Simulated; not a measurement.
# S4Ge2, r2SCAN: a self-consistent calculation at fixed positions

Program: an electronic-structure code (development build), plane waves with its own PAW datasets. The cell is a known structure type with other elements put in, then strained and with its atoms displaced. It was generated, and needn't be a real material.

## Input

Lengths are in Å, energies in eV and positions fractional. Keys for the starting density, mixing and convergence are left out.

```yaml
crystal:
  lattice:
    - [3.690328, -0.06291, 0.021708]
    - [-0.06291, 3.571209, 0.077225]
    - [0.044289, 0.157557, 7.830302]
  atoms:
    - { symbol: S, position: [0.953206, 0.050301, 0.989372] }
    - { symbol: S, position: [0.483514, 0.466333, 0.993481] }
    - { symbol: S, position: [0.390791, 0.013069, 0.649212] }
    - { symbol: S, position: [0.003013, 0.506901, 0.361352] }
    - { symbol: Ge, position: [0.538238, 0.87599, 0.305388] }
    - { symbol: Ge, position: [0.953697, 0.40007, 0.748975] }
kpoints:
  mp_grid: { grid: [5, 5, 3], shift: [0.0, 0.5, 0.0] }
magnetization:
  spin_polarized: false
scf:
  occupations: { method: fermi_dirac }
  lower_state_search: "off"
hamiltonian:
  pseudopotentials: { kind: paw }
  xc: r2scan
basis:
  ecutwfc: 500
```

## Result

- Free energy: -12226.9369 eV per cell, -2037.8228 eV per atom (its zero depends on the PAW datasets)
- Energy extrapolated to zero smearing: -12226.8861 eV per cell
- Valence electrons: 52
- k-points at the start of the run: 38
- Spin: not polarised

Electrons near each atom are the smooth valence density's integral over a sphere (radii in Å: S 1.32, Ge 1.40). The spheres may overlap, only waves up to 11 Å⁻¹ are summed, and the values aren't ionic charges.

| Atom | Electrons |
|---|---|
| S 1 | 5.40 |
| S 2 | 5.29 |
| S 3 | 5.31 |
| S 4 | 5.41 |
| Ge 5 | 12.84 |
| Ge 6 | 13.03 |

Long-wave Fourier components of the smooth valence density, as the integral over the cell of the density times exp(-iG·r), in electrons:

| h k l | d, Å | Re | Im |
|---|---|---|---|
| 0 0 1 | 7.825 | -0.57 | 1.57 |
| 0 0 2 | 3.912 | -13.9 | 7.71 |
| 1 0 0 | 3.688 | 0.54 | 3.95 |
| 0 1 0 | 3.567 | -1.14 | -0.65 |
| 1 0 1 | 3.353 | 3.40 | 15.7 |
| 1 0 -1 | 3.320 | 1.75 | -13.8 |
| 0 1 1 | 3.299 | 10.6 | -14.0 |
| 0 1 -1 | 3.196 | -15.0 | 6.35 |
| 1 0 2 | 2.701 | -4.53 | -5.37 |
| 0 1 2 | 2.693 | -2.25 | -0.37 |
| 1 0 -2 | 2.667 | 0.82 | -1.47 |
| 1 -1 0 | 2.610 | -12.8 | 9.83 |
| 0 0 3 | 2.608 | 14.9 | -4.07 |
| 0 1 -2 | 2.583 | 6.12 | -1.01 |

This state isn't known to be the ground state.
